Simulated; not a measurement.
# Y4Na4O8, r2SCAN: a self-consistent calculation at fixed positions

Program: an electronic-structure code (development build), plane waves with its own PAW datasets. The cell matches entry 2106965 of the Crystallography Open Database, at 0.977 times its volume per atom.

## Input

Lengths are in Å, energies in eV and positions fractional. Keys for the starting density, mixing and convergence are left out.

```yaml
crystal:
  lattice:
    - [-0.069205, 6.539457, 3.283839]
    - [4.887485, 0.0, 3.283839]
    - [5.025895, 0.0, -3.283839]
  atoms:
    - { symbol: "Y", position: [0.624, 0.688, 0.062] }
    - { symbol: "Y", position: [0.376, 0.312, 0.938] }
    - { symbol: Na, position: [0.124, 0.438, 0.312] }
    - { symbol: Na, position: [0.876, 0.562, 0.688] }
    - { symbol: "Y", position: [0.092, 0.954, 0.796] }
    - { symbol: "Y", position: [0.908, 0.046, 0.204] }
    - { symbol: O, position: [0.624, 0.938, 0.272] }
    - { symbol: O, position: [0.624, 0.438, 0.852] }
    - { symbol: O, position: [0.376, 0.062, 0.728] }
    - { symbol: O, position: [0.376, 0.562, 0.148] }
    - { symbol: Na, position: [0.624, 0.188, 0.562] }
    - { symbol: Na, position: [0.376, 0.812, 0.438] }
    - { symbol: O, position: [0.125, 0.1685, 0.0435] }
    - { symbol: O, position: [0.125, 0.7065, 0.5815] }
    - { symbol: O, position: [0.875, 0.8315, 0.9565] }
    - { symbol: O, position: [0.875, 0.2935, 0.4185] }
kpoints:
  mp_grid: { grid: [3, 4, 4], shift: [0.0, 0.0, 0.0] }
magnetization:
  spin_polarized: false
scf:
  occupations: { method: fermi_dirac }
  lower_state_search: "off"
hamiltonian:
  pseudopotentials: { kind: paw }
  xc: r2scan
basis:
  ecutwfc: 500
```

## Result

- Free energy: -25969.6421 eV per cell, -1623.1026 eV per atom (its zero depends on the PAW datasets)
- Energy extrapolated to zero smearing: -25969.6421 eV per cell
- Valence electrons: 128
- k-points at the start of the run: 26
- Spin: not polarised

Electrons near each atom are the smooth valence density's integral over a sphere (radii in Å: Y 1.40, Na 1.40, O 0.95). The spheres may overlap, only waves up to 11 Å⁻¹ are summed, and the values aren't ionic charges.

| Atom | Electrons |
|---|---|
| Y 1 | 9.10 |
| Y 2 | 9.10 |
| Na 3 | 8.48 |
| Na 4 | 8.48 |
| Y 5 | 9.12 |
| Y 6 | 9.12 |
| O 7 | 5.72 |
| O 8 | 5.72 |
| O 9 | 5.72 |
| O 10 | 5.72 |
| Na 11 | 8.46 |
| Na 12 | 8.46 |
| O 13 | 5.76 |
| O 14 | 5.76 |
| O 15 | 5.76 |
| O 16 | 5.76 |

Long-wave Fourier components of the smooth valence density, as its integral over the cell times exp(-iG·r), in electrons:

| h k l | d, Å | Re | Im |
|---|---|---|---|
| 1 0 0 | 6.540 | 2.06 | 0.00 |
| 0 0 1 | 5.092 | 5.21 | 0.00 |
| 1 0 -1 | 5.092 | -5.22 | 0.00 |
| 0 1 0 | 5.009 | 3.17 | 0.00 |
| 1 1 0 | 5.009 | 3.17 | 0.00 |
| 1 1 1 | 3.950 | -2.19 | 0.00 |
| 1 -1 -1 | 3.950 | 2.19 | 0.00 |
| 1 0 1 | 3.423 | -2.71 | 0.00 |
| 2 0 -1 | 3.423 | 2.71 | 0.00 |
| 1 -1 0 | 3.398 | 1.30 | 0.00 |
| 2 1 0 | 3.398 | 1.30 | 0.00 |
| 2 0 0 | 3.270 | 5.43 | 0.00 |
| 0 1 -1 | 2.935 | -1.13 | 0.00 |
| 2 1 -1 | 2.935 | 1.13 | 0.00 |

This state isn't known to be the ground state.
